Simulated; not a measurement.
# Mo2S4, B3LYP5: a self-consistent calculation at fixed positions

Program: an electronic-structure code (development build), plane waves with its own PAW datasets. The cell is strained, with displaced atoms. It was generated, and needn't be a real material.

## Input

Lengths are in Å, energies in eV and positions fractional. Keys for the starting density, mixing and convergence are left out.

```yaml
crystal:
  lattice:
    - [3.159759, 0.000268, -1.3e-05]
    - [-1.579648, 2.736035, -7.1e-05]
    - [-5.1e-05, -0.000358, 12.608513]
  atoms:
    - { symbol: Mo, position: [0.24233, 0.646776, 0.287344] }
    - { symbol: Mo, position: [0.676643, 0.330864, 0.73819] }
    - { symbol: S, position: [0.307196, 0.705821, 0.614959] }
    - { symbol: S, position: [0.62615, 0.31722, 0.125064] }
    - { symbol: S, position: [0.288128, 0.61657, 0.882303] }
    - { symbol: S, position: [0.611811, 0.365741, 0.366552] }
kpoints:
  mp_grid: { grid: [4, 4, 1], shift: [0, 0, 0] }
magnetization:
  spin_polarized: false
scf:
  occupations: { method: fermi_dirac, width: 0.1013 }
hamiltonian:
  pseudopotentials: { kind: paw }
  xc: b3lyp5
basis:
  ecutwfc: 420
```

## Result

The hybrid ran on the mesh above. Its free energy and density were then corrected to a 7×7×2 mesh, by adding the change that a BLYP run showed between the two meshes.

- Free energy: -13546.0713 eV per cell, -2257.6785 eV per atom (its zero depends on the PAW datasets)
- Valence electrons: 52
- k-points at the start of the run: 10
- Spin: not polarised

Electrons near each atom are the smooth valence density's integral over a sphere (radii in Å: Mo 1.40, S 1.32). The spheres may overlap, only waves up to 11 Å⁻¹ are summed, and the values aren't ionic charges.

| Atom | Electrons |
|---|---|
| Mo 1 | 13.59 |
| Mo 2 | 12.74 |
| S 3 | 5.55 |
| S 4 | 5.10 |
| S 5 | 5.26 |
| S 6 | 6.53 |

Long-wave Fourier components of the smooth valence density, as its integral over the cell times exp(-iG·r), in electrons:

| h k l | d, Å | Re | Im |
|---|---|---|---|
| 0 0 1 | 12.608 | -3.95 | -0.34 |
| 0 0 2 | 6.304 | -21.9 | 3.63 |
| 0 0 3 | 4.203 | 9.02 | -0.82 |
| 0 0 4 | 3.152 | 1.33 | -5.03 |
| 1 0 0 | 2.737 | -7.31 | -2.03 |
| 0 1 0 | 2.736 | -12.3 | -0.53 |
| 1 -1 0 | 2.736 | -13.3 | -2.79 |
| 1 0 -1 | 2.674 | 8.24 | 3.13 |
| 1 0 1 | 2.674 | -7.41 | -0.59 |
| 0 1 -1 | 2.674 | -5.40 | -2.62 |
| 1 -1 1 | 2.674 | 5.82 | 0.34 |
| 1 -1 -1 | 2.674 | -2.58 | -0.37 |
| 0 1 1 | 2.674 | 7.16 | -0.63 |
| 0 0 5 | 2.522 | -8.38 | 4.50 |

This state isn't known to be the ground state.
